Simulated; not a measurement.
# In2Ca4Ga2Si, PBE: a self-consistent calculation at fixed positions

Program: an electronic-structure code (development build), plane waves with its own PAW datasets. The cell is a crystal's, with a point defect. It was generated, and needn't be a real material.

## Input

Lengths are in Å, energies in eV and positions fractional. Keys for the starting density, mixing and convergence are left out.

```yaml
crystal:
  lattice:
    - [3.925314, -0.023799, 0.024101]
    - [2.030724, -10.693897, 0.308007]
    - [-0.033906, 0.145576, -5.020399]
  atoms:
    - { symbol: In, position: [0.037872, 0.916731, 0.749699] }
    - { symbol: In, position: [0.983426, 0.086684, 0.273671] }
    - { symbol: Ca, position: [0.20457, 0.570119, 0.771135] }
    - { symbol: Ca, position: [0.779511, 0.439802, 0.239304] }
    - { symbol: Ga, position: [0.810652, 0.403024, 0.746711] }
    - { symbol: Ga, position: [0.213498, 0.605144, 0.256583] }
    - { symbol: Ca, position: [0.363721, 0.242918, 0.742845] }
    - { symbol: Ca, position: [0.639099, 0.755343, 0.233915] }
    - { symbol: Si, position: [0.527495, 0.003451, 0.534205] }
kpoints:
  mp_grid: { grid: [5, 2, 4], shift: [0.0, 0.0, 0.5] }
magnetization:
  spin_polarized: false
scf:
  occupations: { method: fermi_dirac }
  lower_state_search: "off"
hamiltonian:
  pseudopotentials: { kind: paw }
  xc: pbe
basis:
  ecutwfc: 420
```

## Result

- Free energy: -26660.3321 eV per cell, -2962.2591 eV per atom (its zero depends on the PAW datasets)
- Energy extrapolated to zero smearing: -26660.2290 eV per cell
- Valence electrons: 96
- k-points at the start of the run: 20
- Spin: not polarised

Electrons near each atom are the smooth valence density's integral over a sphere (radii in Å: In 1.40, Ca 1.40, Ga 1.40, Si 1.40). The spheres may overlap, only waves up to 11 Å⁻¹ are summed, and the values aren't ionic charges.

| Atom | Electrons |
|---|---|
| In 1 | 11.64 |
| In 2 | 11.55 |
| Ca 3 | 8.85 |
| Ca 4 | 8.85 |
| Ga 5 | 12.40 |
| Ga 6 | 12.45 |
| Ca 7 | 8.66 |
| Ca 8 | 8.67 |
| Si 9 | 3.70 |

Long-wave Fourier components of the smooth valence density, as its integral over the cell times exp(-iG·r), in electrons:

| h k l | d, Å | Re | Im |
|---|---|---|---|
| 0 1 0 | 10.668 | -11.9 | 0.76 |
| 0 2 0 | 5.334 | 15.0 | -1.56 |
| 0 0 1 | 5.014 | -2.84 | 0.67 |
| 0 1 -1 | 4.640 | -16.4 | 1.30 |
| 0 1 1 | 4.442 | 7.42 | 2.63 |
| 1 1 0 | 3.868 | 13.6 | -1.54 |
| 1 0 0 | 3.852 | 16.6 | -1.12 |
| 0 2 -1 | 3.761 | 22.5 | 0.02 |
| 0 3 0 | 3.556 | 1.75 | -0.21 |
| 0 2 1 | 3.554 | -25.6 | 2.20 |
| 1 2 0 | 3.454 | -6.69 | 1.62 |
| 1 -1 0 | 3.419 | -3.00 | -0.40 |
| 1 1 -1 | 3.097 | 6.56 | 1.70 |
| 1 0 -1 | 3.058 | -4.83 | -1.29 |

This state isn't known to be the ground state.
